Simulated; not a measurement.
# TiS2Li, LDA with spin-orbit coupling: a self-consistent calculation at fixed positions

Program: an electronic-structure code (development build), plane waves with its own PAW datasets. The cell is strained, with displaced atoms. It was generated, and needn't be a real material.

## Input

Lengths are in Å, energies in eV and positions fractional. Keys for the starting density, mixing and convergence are left out.

```yaml
crystal:
  lattice:
    - [3.330055, 0.006187, 0.003028]
    - [-1.659669, 2.878618, -0.009151]
    - [0.005064, -0.014747, 5.586651]
  atoms:
    - { symbol: Ti, position: [0.980881, 0.985549, 5.3e-05], spin: 1, spin_axis: [0.00091, -0.00264, 1.0] }
    - { symbol: S, position: [0.290213, 0.614557, 0.236804] }
    - { symbol: S, position: [0.656171, 0.350984, 0.738615] }
    - { symbol: Li, position: [0.070428, 0.04499, 0.497521] }
kpoints:
  mp_grid: { grid: [6, 6, 3], shift: [0.5, 0.5, 0.0] }
magnetization:
  noncollinear: true
  spin_orbit: true
scf:
  occupations: { method: gaussian, width: 0.1215 }
hamiltonian:
  pseudopotentials: { kind: paw_fr }
  xc: lda
basis:
  ecutwfc: 420
```

## Result

- Free energy: -4396.8070 eV per cell, -1099.2017 eV per atom (its zero depends on the PAW datasets)
- Energy extrapolated to zero smearing: -4396.7988 eV per cell
- Valence electrons: 27
- k-points at the start of the run: 108
- Spin: spinor wavefunctions, with every site's spin moment under 0.01 μB

Electrons near each atom are the smooth valence density's integral over a sphere (radii in Å: Ti 1.40, S 1.32, Li 1.40). The spheres may overlap, only waves up to 11 Å⁻¹ are summed, and the values aren't ionic charges.

| Atom | Electrons |
|---|---|
| Ti 1 | 11.48 |
| S 2 | 5.65 |
| S 3 | 5.56 |
| Li 4 | 3.57 |

Long-wave Fourier components of the smooth valence density, as its integral over the cell times exp(-iG·r), in electrons:

| h k l | d, Å | Re | Im |
|---|---|---|---|
| 0 0 1 | 5.587 | 7.67 | -0.03 |
| 1 0 0 | 2.888 | 6.73 | -0.31 |
| 0 1 0 | 2.882 | 5.49 | -0.26 |
| 1 -1 0 | 2.879 | 6.97 | -0.21 |
| 0 0 2 | 2.793 | 4.03 | -0.69 |
| 1 0 -1 | 2.567 | 8.30 | 1.88 |
| 0 1 -1 | 2.567 | 1.83 | 1.00 |
| 1 0 1 | 2.564 | 1.33 | 0.61 |
| 1 -1 1 | 2.563 | 8.17 | 0.93 |
| 0 1 1 | 2.555 | 7.38 | 1.57 |
| 1 -1 -1 | 2.555 | 1.11 | 0.55 |
| 0 1 -2 | 2.011 | 7.31 | -0.07 |
| 1 -1 2 | 2.009 | 6.99 | 0.09 |
| 1 0 -2 | 2.009 | 6.84 | -0.09 |

This state isn't known to be the ground state.
